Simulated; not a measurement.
# CsI, a composed functional: a self-consistent calculation at fixed positions

Program: an electronic-structure code (development build), plane waves with its own PAW datasets. The cell matches entry 9008790 of the Crystallography Open Database, at 1.002 times its volume per atom.

## Input

Lengths are in Å, energies in eV and positions fractional. Keys for the starting density, mixing and convergence are left out.

```yaml
crystal:
  lattice:
    - [4.56954823, 0.0, 0.0]
    - [0.0, 4.56954823, 0.0]
    - [0.0, 0.0, 4.56954823]
  atoms:
    - { symbol: Cs, position: [0.0, 0.0, 0.0] }
    - { symbol: I, position: [0.5, 0.5, 0.5] }
kpoints:
  mp_grid: { grid: [4, 4, 4], shift: [0.0, 0.0, 0.0] }
magnetization:
  spin_polarized: false
scf:
  occupations: { method: fermi_dirac }
  lower_state_search: "off"
hamiltonian:
  pseudopotentials: { kind: paw }
  xc:
    exchange: { pbe: { weight: 1.0, kappa: 0.804, mu: 0.2051 } }
    correlation: pbe
basis:
  ecutwfc: 420
```

## Result

- Free energy: -13159.6062 eV per cell, -6579.8031 eV per atom (its zero depends on the PAW datasets)
- Energy extrapolated to zero smearing: -13159.6062 eV per cell
- Valence electrons: 26
- k-points at the start of the run: 10
- Spin: not polarised

Electrons near each atom are the smooth valence density's integral over a sphere (radii in Å: Cs 1.40, I 1.40). The spheres may overlap, only waves up to 11 Å⁻¹ are summed, and the values aren't ionic charges.

| Atom | Electrons |
|---|---|
| Cs 1 | 6.68 |
| I 2 | 15.14 |

Long-wave Fourier components of the smooth valence density, as its integral over the cell times exp(-iG·r), in electrons:

| h k l | d, Å | Re | Im |
|---|---|---|---|
| 0 0 1 | 4.569 | -8.10 | 0.00 |
| 0 1 0 | 4.569 | -8.10 | 0.00 |
| 1 0 0 | 4.569 | -8.10 | 0.00 |
| 0 1 1 | 3.231 | 14.2 | 0.00 |
| 0 1 -1 | 3.231 | 14.2 | 0.00 |
| 1 0 1 | 3.231 | 14.2 | 0.00 |
| 1 0 -1 | 3.231 | 14.2 | 0.00 |
| 1 1 0 | 3.231 | 14.2 | 0.00 |
| 1 -1 0 | 3.231 | 14.2 | 0.00 |
| 1 1 1 | 2.638 | -6.67 | 0.00 |
| 1 1 -1 | 2.638 | -6.67 | 0.00 |
| 1 -1 1 | 2.638 | -6.67 | 0.00 |
| 1 -1 -1 | 2.638 | -6.67 | 0.00 |
| 0 0 2 | 2.285 | 8.91 | 0.00 |

This state isn't known to be the ground state.
